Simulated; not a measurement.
# Cl2CuCe, PBE: a self-consistent calculation at fixed positions

Program: an electronic-structure code (development build), plane waves with its own PAW datasets. The cell is a known structure type with other elements put in, then strained and with its atoms displaced. It was generated, and needn't be a real material.

## Input

Lengths are in Å, energies in eV and positions fractional. Keys for the starting density, mixing and convergence are left out.

```yaml
crystal:
  lattice:
    - [0.14766, 3.987592, 3.980767]
    - [3.894273, 0.03268, 4.095747]
    - [3.93763, 4.14593, -0.010677]
  atoms:
    - { symbol: Cl, position: [0.303789, 0.230358, 0.254389] }
    - { symbol: Cl, position: [0.68557, 0.751697, 0.753463] }
    - { symbol: Cu, position: [0.439624, 0.522968, 0.498141] }
    - { symbol: Ce, position: [0.036648, 0.946112, 0.959261] }
kpoints:
  mp_grid: { grid: [4, 4, 4], shift: [0.0, 0.5, 0.5] }
magnetization:
  spin_polarized: false
scf:
  occupations: { method: fermi_dirac }
  lower_state_search: "off"
hamiltonian:
  pseudopotentials: { kind: paw }
  xc: pbe
basis:
  ecutwfc: 420
```

## Result

- Free energy: -15362.3934 eV per cell, -3840.5984 eV per atom (its zero depends on the PAW datasets)
- Energy extrapolated to zero smearing: -15362.1927 eV per cell
- Valence electrons: 45
- k-points at the start of the run: 32
- Spin: not polarised

Electrons near each atom are the smooth valence density's integral over a sphere (radii in Å: Cl 1.28, Cu 1.40, Ce 1.40). The spheres may overlap, only waves up to 11 Å⁻¹ are summed, and the values aren't ionic charges.

| Atom | Electrons |
|---|---|
| Cl 1 | 6.14 |
| Cl 2 | 6.15 |
| Cu 3 | 18.03 |
| Ce 4 | 9.12 |

Long-wave Fourier components of the smooth valence density, as its integral over the cell times exp(-iG·r), in electrons:

| h k l | d, Å | Re | Im |
|---|---|---|---|
| 0 0 1 | 4.668 | -9.66 | 1.80 |
| 1 1 1 | 4.659 | -6.15 | -1.16 |
| 0 1 0 | 4.599 | -8.95 | 5.02 |
| 1 0 0 | 4.428 | -12.3 | -8.07 |
| 1 0 1 | 4.045 | 12.7 | 6.27 |
| 1 1 0 | 4.041 | 13.2 | 3.67 |
| 0 1 1 | 3.838 | 11.8 | 1.11 |
| 0 1 -1 | 2.906 | 25.4 | -1.32 |
| 1 1 2 | 2.855 | 23.5 | 6.36 |
| 1 2 1 | 2.822 | 23.5 | 4.89 |
| 2 1 1 | 2.814 | 20.5 | 9.38 |
| 1 0 -1 | 2.745 | 22.2 | 3.55 |
| 1 -1 0 | 2.718 | 20.7 | 4.77 |
| 1 0 2 | 2.477 | -7.15 | -4.22 |

This state isn't known to be the ground state.
